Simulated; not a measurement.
# NaO, LDA: a self-consistent calculation at fixed positions

Program: an electronic-structure code (development build), plane waves with its own PAW datasets. The cell is a known structure type with other elements put in, at an estimated volume. It was generated, and needn't be a real material.

## Input

Lengths are in Å, energies in eV and positions fractional. Keys for the starting density, mixing and convergence are left out.

```yaml
crystal:
  lattice:
    - [0.0, 2.499748, 2.499748]
    - [2.499748, 0.0, 2.499748]
    - [2.499748, 2.499748, 0.0]
  atoms:
    - { symbol: Na, position: [0.0, 0.0, 0.0] }
    - { symbol: O, position: [0.5, 0.5, 0.5] }
kpoints:
  mp_grid: { grid: [6, 6, 6], shift: [0.0, 0.0, 0.0] }
magnetization:
  spin_polarized: false
scf:
  occupations: { method: cold, width: 0.2759 }
  lower_state_search: "off"
hamiltonian:
  pseudopotentials: { kind: paw }
  xc: lda
basis:
  ecutwfc: 420
```

## Result

- Free energy: -2020.0680 eV per cell, -1010.0340 eV per atom (its zero depends on the PAW datasets)
- Energy extrapolated to zero smearing: -2020.0612 eV per cell
- Valence electrons: 15
- k-points at the start of the run: 16
- Spin: not polarised

Electrons near each atom are the smooth valence density's integral over a sphere (radii in Å: Na 1.40, O 0.95). The spheres may overlap, only waves up to 11 Å⁻¹ are summed, and the values aren't ionic charges.

| Atom | Electrons |
|---|---|
| Na 1 | 8.31 |
| O 2 | 5.31 |

Long-wave Fourier components of the smooth valence density, as the integral over the cell of the density times exp(-iG·r), in electrons:

| h k l | d, Å | Re | Im |
|---|---|---|---|
| 0 0 1 | 2.886 | 2.28 | 0.00 |
| 0 1 0 | 2.886 | 2.28 | 0.00 |
| 1 0 0 | 2.886 | 2.28 | 0.00 |
| 1 1 1 | 2.886 | 2.28 | 0.00 |
| 0 1 1 | 2.500 | 9.90 | 0.00 |
| 1 0 1 | 2.500 | 9.90 | 0.00 |
| 1 1 0 | 2.500 | 9.90 | 0.00 |
| 1 2 1 | 1.768 | 7.17 | 0.00 |
| 2 1 1 | 1.768 | 7.17 | 0.00 |
| 0 1 -1 | 1.768 | 7.17 | 0.00 |
| 1 0 -1 | 1.768 | 7.17 | 0.00 |
| 1 1 2 | 1.768 | 7.17 | 0.00 |
| 1 -1 0 | 1.768 | 7.17 | 0.00 |
| 0 1 2 | 1.507 | 2.26 | 0.00 |

This state isn't known to be the ground state.
